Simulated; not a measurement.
# Mg2Mo2N4, LDA with spin-orbit coupling: a self-consistent calculation at fixed positions

Program: an electronic-structure code (development build), plane waves with its own PAW datasets. The cell is strained, with displaced atoms. It was generated, and needn't be a real material.

## Input

Lengths are in Å, energies in eV and positions fractional. Keys for the starting density, mixing and convergence are left out.

```yaml
crystal:
  lattice:
    - [2.915462, -0.000764, 0.02884]
    - [-1.458388, 2.57586, 0.027646]
    - [0.104529, 0.176055, 10.184088]
  atoms:
    - { symbol: Mg, position: [0.982154, 0.964622, 0.994391] }
    - { symbol: Mg, position: [0.057285, 0.009673, 0.505003] }
    - { symbol: Mo, position: [0.257687, 0.589358, 0.75552] }
    - { symbol: Mo, position: [0.688886, 0.363931, 0.232159] }
    - { symbol: "N", position: [0.337874, 0.678982, 0.127038] }
    - { symbol: "N", position: [0.667746, 0.358673, 0.650904] }
    - { symbol: "N", position: [0.355293, 0.734422, 0.350531] }
    - { symbol: "N", position: [0.620136, 0.346206, 0.882001] }
kpoints:
  mp_grid: { grid: [7, 7, 2], shift: [0.0, 0.0, 0.5] }
magnetization:
  noncollinear: true
  spin_orbit: true
scf:
  occupations: { method: cold, width: 0.0452 }
hamiltonian:
  pseudopotentials: { kind: paw_fr }
  xc: lda
basis:
  ecutwfc: 420
```

## Result

- Free energy: -14992.8745 eV per cell, -1874.1093 eV per atom (its zero depends on the PAW datasets)
- Energy extrapolated to zero smearing: -14992.8745 eV per cell
- Valence electrons: 68
- k-points at the start of the run: 49
- Spin: spinor wavefunctions, with every site's spin moment under 0.01 μB

Electrons near each atom are the smooth valence density's integral over a sphere (radii in Å: Mg 1.40, Mo 1.40, N 1.02). The spheres may overlap, only waves up to 11 Å⁻¹ are summed, and the values aren't ionic charges.

| Atom | Electrons |
|---|---|
| Mg 1 | 10.14 |
| Mg 2 | 9.39 |
| Mo 3 | 13.68 |
| Mo 4 | 13.63 |
| N 5 | 5.21 |
| N 6 | 5.21 |
| N 7 | 5.01 |
| N 8 | 5.11 |

Long-wave Fourier components of the smooth valence density, as the integral over the cell of the density times exp(-iG·r), in electrons:

| h k l | d, Å | Re | Im |
|---|---|---|---|
| 0 0 1 | 10.178 | 3.23 | 0.53 |
| 0 0 2 | 5.089 | -7.14 | -1.58 |
| 0 0 3 | 3.393 | -1.54 | 1.39 |
| 0 1 0 | 2.574 | -1.79 | 0.56 |
| 0 0 4 | 2.545 | 14.4 | 2.75 |
| 1 -1 0 | 2.538 | 1.62 | -4.02 |
| 1 0 0 | 2.536 | 3.05 | -2.28 |
| 0 1 1 | 2.516 | -2.03 | -1.15 |
| 1 0 1 | 2.480 | 4.28 | 5.41 |
| 0 1 -1 | 2.476 | -1.24 | 3.33 |
| 1 -1 1 | 2.463 | -2.96 | 2.61 |
| 1 -1 -1 | 2.462 | 3.55 | -1.06 |
| 1 0 -1 | 2.441 | -5.41 | 0.73 |
| 0 1 2 | 2.329 | 20.0 | 3.33 |

This state isn't known to be the ground state.
